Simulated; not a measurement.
# Sn2Mn2Pd4Cd2Sb2Au2, r2SCAN +U: a self-consistent calculation at fixed positions

Program: an electronic-structure code (development build), plane waves with its own PAW datasets. The cell is a stack of two films. It was generated, and needn't be a real material.

## Input

Lengths are in Å, energies in eV and positions fractional. Keys for the starting density, mixing and convergence are left out.

```yaml
crystal:
  lattice:
    - [4.409545, -0.034381, -0.024269]
    - [2.234548, -3.690234, -0.066731]
    - [-0.084444, 0.219352, 14.832946]
  atoms:
    - { symbol: Sn, position: [0.501436, 0.831448, 0.224828] }
    - { symbol: Sn, position: [0.779697, 0.238884, 0.445232] }
    - { symbol: Mn, position: [0.845068, 0.148732, 0.093887] }
    - { symbol: Mn, position: [0.135525, 0.544365, 0.322895] }
    - { symbol: Pd, position: [0.162593, 0.532885, 0.153915] }
    - { symbol: Pd, position: [0.477951, 0.899014, 0.382796] }
    - { symbol: Pd, position: [0.501452, 0.789404, 0.029348] }
    - { symbol: Pd, position: [0.780008, 0.19626, 0.272234] }
    - { symbol: Cd, position: [0.850508, 0.537663, 0.697562] }
    - { symbol: Cd, position: [0.164654, 0.910945, 0.91417] }
    - { symbol: Sb, position: [0.209236, 0.898731, 0.570943] }
    - { symbol: Sb, position: [0.505928, 0.269244, 0.799891] }
    - { symbol: Au, position: [0.463047, 0.297633, 0.629697] }
    - { symbol: Au, position: [0.809395, 0.579692, 0.842265] }
kpoints:
  mp_grid: { grid: [5, 5, 2], shift: [0.5, 0.0, 0.0] }
magnetization:
  spin_polarized: false
scf:
  occupations: { method: fermi_dirac }
  lower_state_search: "off"
hamiltonian:
  pseudopotentials: { kind: paw }
  xc: r2scan
  hubbard:
    projectors: all-electron-ortho-atomic
    sites: [{ species: Mn, l: d, u_eff: 4.22 }]
basis:
  ecutwfc: 500
```

## Result

- Free energy: -103673.0193 eV per cell, -7405.2157 eV per atom (its zero depends on the PAW datasets)
- Energy extrapolated to zero smearing: -103672.9534 eV per cell
- Valence electrons: 238
- k-points at the start of the run: 26
- Spin: not polarised

Electrons near each atom are the smooth valence density's integral over a sphere (radii in Å: Sn 1.40, Mn 1.40, Pd 1.40, Cd 1.40, Sb 1.40, Au 1.40). The spheres may overlap, only waves up to 11 Å⁻¹ are summed, and the values aren't ionic charges.

| Atom | Electrons |
|---|---|
| Sn 1 | 12.79 |
| Sn 2 | 12.58 |
| Mn 3 | 14.38 |
| Mn 4 | 14.68 |
| Pd 5 | 17.57 |
| Pd 6 | 17.79 |
| Pd 7 | 17.68 |
| Pd 8 | 17.84 |
| Cd 9 | 19.56 |
| Cd 10 | 19.34 |
| Sb 11 | 13.51 |
| Sb 12 | 13.60 |
| Au 13 | 18.43 |
| Au 14 | 18.67 |

Eigenvalues of the Hubbard occupation matrices (for one spin):

- Mn 3 3d: 0.05 0.05 0.92 0.94 0.95
- Mn 4 3d: 0.09 0.10 0.88 0.93 0.94

Long-wave Fourier components of the smooth valence density, as its integral over the cell times exp(-iG·r), in electrons:

| h k l | d, Å | Re | Im |
|---|---|---|---|
| 0 0 1 | 14.827 | 6.18 | -8.72 |
| 0 0 2 | 7.414 | -26.4 | 2.84 |
| 0 0 3 | 4.942 | 10.4 | 5.26 |
| 1 1 0 | 3.806 | 9.21 | -14.5 |
| 1 0 0 | 3.754 | -10.2 | 9.53 |
| 1 1 -1 | 3.709 | -4.50 | -1.47 |
| 0 0 4 | 3.707 | -29.9 | -10.1 |
| 0 1 0 | 3.671 | -4.45 | 4.74 |
| 1 1 1 | 3.665 | 12.0 | -21.4 |
| 1 0 1 | 3.644 | 2.97 | -1.09 |
| 1 0 -1 | 3.634 | 15.3 | -0.43 |
| 0 1 -1 | 3.589 | -1.60 | 38.3 |
| 0 1 1 | 3.540 | 5.74 | 2.85 |
| 1 1 -2 | 3.421 | 10.2 | -18.5 |

A later search on this cell and these settings reached a state 1.9 meV per atom lower, so the state above isn't the ground state.
